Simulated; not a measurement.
# HoH2, r2SCAN: a self-consistent calculation at fixed positions

Program: an electronic-structure code (development build), plane waves with its own PAW datasets. The cell matches entry 9009018 of the Crystallography Open Database, at 1.045 times its volume per atom.

## Input

Lengths are in Å, energies in eV and positions fractional. Keys for the starting density, mixing and convergence are left out.

```yaml
crystal:
  lattice:
    - [0.0, 2.620664, 2.620664]
    - [2.620664, 0.0, 2.620664]
    - [2.620664, 2.620664, 0.0]
  atoms:
    - { symbol: Ho, position: [0.0, 0.0, 0.0] }
    - { symbol: H, position: [0.25, 0.25, 0.25] }
    - { symbol: H, position: [0.75, 0.75, 0.75] }
kpoints:
  mp_grid: { grid: [6, 6, 6], shift: [0.0, 0.0, 0.0] }
magnetization:
  spin_polarized: false
scf:
  occupations: { method: gaussian, width: 0.0326 }
  lower_state_search: standard
hamiltonian:
  pseudopotentials: { kind: paw }
  xc: r2scan
basis:
  ecutwfc: 500
```

## Result

- Free energy: -11361.8354 eV per cell, -3787.2785 eV per atom (its zero depends on the PAW datasets)
- Energy extrapolated to zero smearing: -11361.8244 eV per cell
- Valence electrons: 23
- k-points at the start of the run: 112 (the crystal's symmetry wasn't imposed)
- Spin: not polarised

Electrons near each atom are the smooth valence density's integral over a sphere (radii in Å: Ho 1.40, H 0.66). The spheres may overlap, only waves up to 11 Å⁻¹ are summed, and the values aren't ionic charges.

| Atom | Electrons |
|---|---|
| Ho 1 | 18.93 |
| H 2 | 0.70 |
| H 3 | 0.70 |

Long-wave Fourier components of the smooth valence density, as its integral over the cell times exp(-iG·r), in electrons:

| h k l | d, Å | Re | Im |
|---|---|---|---|
| 0 0 1 | 3.026 | 13.6 | 0.00 |
| 0 1 0 | 3.026 | 13.6 | 0.00 |
| 1 0 0 | 3.026 | 13.6 | 0.00 |
| 1 1 1 | 3.026 | 13.6 | 0.00 |
| 0 1 1 | 2.621 | 10.9 | 0.00 |
| 1 0 1 | 2.621 | 10.9 | 0.00 |
| 1 1 0 | 2.621 | 10.9 | 0.00 |
| 0 1 -1 | 1.853 | 9.42 | 0.00 |
| 1 0 -1 | 1.853 | 9.43 | 0.00 |
| 1 1 2 | 1.853 | 9.43 | 0.00 |
| 1 2 1 | 1.853 | 9.42 | 0.00 |
| 1 -1 0 | 1.853 | 9.42 | 0.00 |
| 2 1 1 | 1.853 | 9.43 | 0.00 |
| 0 1 2 | 1.580 | 6.64 | 0.00 |

This state isn't known to be the ground state.
